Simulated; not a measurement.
# La2V4, r2SCAN: a self-consistent calculation at fixed positions

Program: an electronic-structure code (development build), plane waves with its own PAW datasets. The cell is a known structure type with other elements put in, at an estimated volume. It was generated, and needn't be a real material.

## Input

Lengths are in Å, energies in eV and positions fractional. Keys for the starting density, mixing and convergence are left out.

```yaml
crystal:
  lattice:
    - [0.0, 4.33139995, 4.33139995]
    - [4.33139995, 0.0, 4.33139995]
    - [4.33139995, 4.33139995, 0.0]
  atoms:
    - { symbol: La, position: [0.125, 0.125, 0.125] }
    - { symbol: La, position: [0.875, 0.875, 0.875] }
    - { symbol: V, position: [0.5, 0.5, 0.5] }
    - { symbol: V, position: [0.0, 0.5, 0.5] }
    - { symbol: V, position: [0.5, 0.5, 0.0] }
    - { symbol: V, position: [0.5, 0.0, 0.5] }
kpoints:
  mp_grid: { grid: [4, 4, 4], shift: [0.0, 0.0, 0.0] }
magnetization:
  spin_polarized: false
scf:
  occupations: { method: fermi_dirac }
  lower_state_search: "off"
hamiltonian:
  pseudopotentials: { kind: paw }
  xc: r2scan
basis:
  ecutwfc: 500
```

## Result

- Free energy: -24191.4739 eV per cell, -4031.9123 eV per atom (its zero depends on the PAW datasets)
- Energy extrapolated to zero smearing: -24191.1637 eV per cell
- Valence electrons: 74
- k-points at the start of the run: 8
- Spin: not polarised

Electrons near each atom are the smooth valence density's integral over a sphere (radii in Å: La 1.40, V 1.40). The spheres may overlap, only waves up to 11 Å⁻¹ are summed, and the values aren't ionic charges.

| Atom | Electrons |
|---|---|
| La 1 | 8.16 |
| La 2 | 8.16 |
| V 3 | 11.68 |
| V 4 | 11.68 |
| V 5 | 11.68 |
| V 6 | 11.68 |

Long-wave Fourier components of the smooth valence density, as its integral over the cell times exp(-iG·r), in electrons:

| h k l | d, Å | Re | Im |
|---|---|---|---|
| 0 0 1 | 5.002 | -11.4 | 0.00 |
| 0 1 0 | 5.002 | -11.4 | 0.00 |
| 1 0 0 | 5.002 | -11.4 | 0.00 |
| 1 1 1 | 5.002 | 11.4 | 0.00 |
| 0 1 -1 | 3.063 | 8.23 | 0.00 |
| 1 0 -1 | 3.063 | 8.23 | 0.00 |
| 1 1 2 | 3.063 | -8.23 | 0.00 |
| 1 2 1 | 3.063 | -8.23 | 0.00 |
| 1 -1 0 | 3.063 | 8.23 | 0.00 |
| 2 1 1 | 3.063 | -8.23 | 0.00 |
| 0 1 2 | 2.612 | -19.0 | 0.00 |
| 0 2 1 | 2.612 | -19.0 | 0.00 |
| 1 0 2 | 2.612 | -19.0 | 0.00 |
| 1 1 -1 | 2.612 | 19.0 | 0.00 |

This state isn't known to be the ground state.
